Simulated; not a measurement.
# F3Co, r2SCAN: a self-consistent calculation at fixed positions

Program: an electronic-structure code (development build), plane waves with its own PAW datasets. The cell is a crystal's, with a point defect. It was generated, and needn't be a real material.

## Input

Lengths are in Å, energies in eV and positions fractional. Keys for the starting density, mixing and convergence are left out.

```yaml
crystal:
  lattice:
    - [4.177907, 0.062377, -0.0209]
    - [0.062377, 4.304629, 0.006572]
    - [-0.0209, 0.006572, 4.170677]
  atoms:
    - { symbol: F, position: [0.971396, 0.463508, 0.487366] }
    - { symbol: F, position: [0.483396, 0.952677, 0.544248] }
    - { symbol: F, position: [0.514892, 0.511599, 0.950748] }
    - { symbol: Co, position: [0.46915, 0.48685, 0.485989] }
kpoints:
  mp_grid: { grid: [4, 4, 4], shift: [0.0, 0.0, 0.0] }
magnetization:
  spin_polarized: true
scf:
  occupations: { method: fermi_dirac }
hamiltonian:
  pseudopotentials: { kind: paw }
  xc: r2scan
basis:
  ecutwfc: 500
```

## Result

- Free energy: -7558.8578 eV per cell, -1889.7145 eV per atom (its zero depends on the PAW datasets)
- Energy extrapolated to zero smearing: -7558.8381 eV per cell
- Valence electrons: 38
- k-points at the start of the run: 36
- Spin: collinear
- Total spin moment of the cell: about 4.0 μB

Electrons near each atom are the smooth valence density's integral over a sphere (radii in Å: F 0.96, Co 1.39). The spheres may overlap, only waves up to 11 Å⁻¹ are summed, and the values aren't ionic charges. The spin moments are the program's own, from other spheres that don't overlap.

| Atom | Electrons | Spin moment, μB |
|---|---|---|
| F 1 | 6.65 | 0.23 |
| F 2 | 6.63 | 0.24 |
| F 3 | 6.65 | 0.25 |
| Co 4 | 15.82 | 3.08 |

Long-wave Fourier components of the smooth valence density, as the integral over the cell of the density times exp(-iG·r), in electrons:

| h k l | d, Å | Re | Im |
|---|---|---|---|
| 0 1 0 | 4.303 | -20.1 | -0.23 |
| 1 0 0 | 4.176 | -19.7 | -1.58 |
| 0 0 1 | 4.170 | -19.9 | 1.96 |
| 1 1 0 | 3.042 | 7.03 | -1.96 |
| 0 1 1 | 3.000 | 6.39 | 2.27 |
| 0 1 -1 | 2.990 | 7.85 | -0.19 |
| 1 0 -1 | 2.966 | 6.58 | 4.92 |
| 1 -1 0 | 2.954 | 6.65 | 2.57 |
| 1 0 1 | 2.936 | 6.44 | -0.14 |
| 1 1 -1 | 2.464 | 1.84 | 0.32 |
| 1 1 1 | 2.452 | 3.46 | -0.33 |
| 1 -1 -1 | 2.421 | 3.07 | -2.07 |
| 1 -1 1 | 2.400 | 2.80 | -2.79 |
| 0 2 0 | 2.152 | 21.5 | 5.34 |

This state isn't known to be the ground state.
